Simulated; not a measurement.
# Pd3Tl3Y3, a composed functional: a self-consistent calculation at fixed positions

Program: an electronic-structure code (development build), plane waves with its own PAW datasets. The cell is strained, with displaced atoms. It was generated, and needn't be a real material.

## Input

Lengths are in Å, energies in eV and positions fractional. Keys for the starting density, mixing and convergence are left out.

```yaml
crystal:
  lattice:
    - [3.810721, 6.8487, -0.008072]
    - [-3.885608, 6.891936, -0.034524]
    - [0.012806, -0.011906, 3.874784]
  atoms:
    - { symbol: Pd, position: [0.017882, 0.013311, 0.515901] }
    - { symbol: Tl, position: [0.244697, 0.765717, 0.883593] }
    - { symbol: Tl, position: [0.715786, 0.99552, 0.9477] }
    - { symbol: Tl, position: [0.994681, 0.219996, 0.961709] }
    - { symbol: Pd, position: [0.308701, 0.304713, 0.898189] }
    - { symbol: Pd, position: [0.683375, 0.688011, 0.023292] }
    - { symbol: "Y", position: [0.563404, 0.422942, 0.550488] }
    - { symbol: "Y", position: [0.45142, 0.956033, 0.49937] }
    - { symbol: "Y", position: [0.069279, 0.540244, 0.457813] }
kpoints:
  mp_grid: { grid: [3, 3, 5], shift: [0.0, 0.0, 0.0] }
magnetization:
  spin_polarized: false
scf:
  occupations: { method: cold, width: 0.2633 }
  lower_state_search: "off"
hamiltonian:
  pseudopotentials: { kind: paw }
  xc: { exchange: r2scan, correlation: pbe }
basis:
  ecutwfc: 500
```

## Result

- Free energy: -66906.1950 eV per cell, -7434.0217 eV per atom (its zero depends on the PAW datasets)
- Energy extrapolated to zero smearing: -66906.1909 eV per cell
- Valence electrons: 126
- k-points at the start of the run: 23
- Spin: not polarised

Electrons near each atom are the smooth valence density's integral over a sphere (radii in Å: Pd 1.40, Tl 1.40, Y 1.40). The spheres may overlap, only waves up to 11 Å⁻¹ are summed, and the values aren't ionic charges.

| Atom | Electrons |
|---|---|
| Pd 1 | 17.77 |
| Tl 2 | 11.63 |
| Tl 3 | 11.48 |
| Tl 4 | 11.60 |
| Pd 5 | 17.51 |
| Pd 6 | 17.40 |
| Y 7 | 8.78 |
| Y 8 | 8.96 |
| Y 9 | 8.89 |

Long-wave Fourier components of the smooth valence density, as its integral over the cell times exp(-iG·r), in electrons:

| h k l | d, Å | Re | Im |
|---|---|---|---|
| 1 1 0 | 6.870 | -2.28 | -3.59 |
| 0 1 0 | 6.746 | 11.0 | -0.64 |
| 1 0 0 | 6.683 | 4.09 | -5.11 |
| 1 2 0 | 3.955 | 23.3 | -2.67 |
| 2 1 0 | 3.917 | 27.6 | -10.2 |
| 0 0 1 | 3.875 | 14.7 | 18.7 |
| 1 -1 0 | 3.848 | 23.4 | 11.7 |
| 2 2 0 | 3.435 | 16.3 | -12.3 |
| 1 1 -1 | 3.384 | -13.9 | -6.27 |
| 0 2 0 | 3.373 | -0.02 | 1.20 |
| 0 1 -1 | 3.373 | -13.7 | -1.35 |
| 1 1 1 | 3.366 | -25.1 | 3.41 |
| 1 0 1 | 3.356 | 0.68 | 4.74 |
| 1 0 -1 | 3.348 | -19.9 | 9.39 |

This state isn't known to be the ground state.
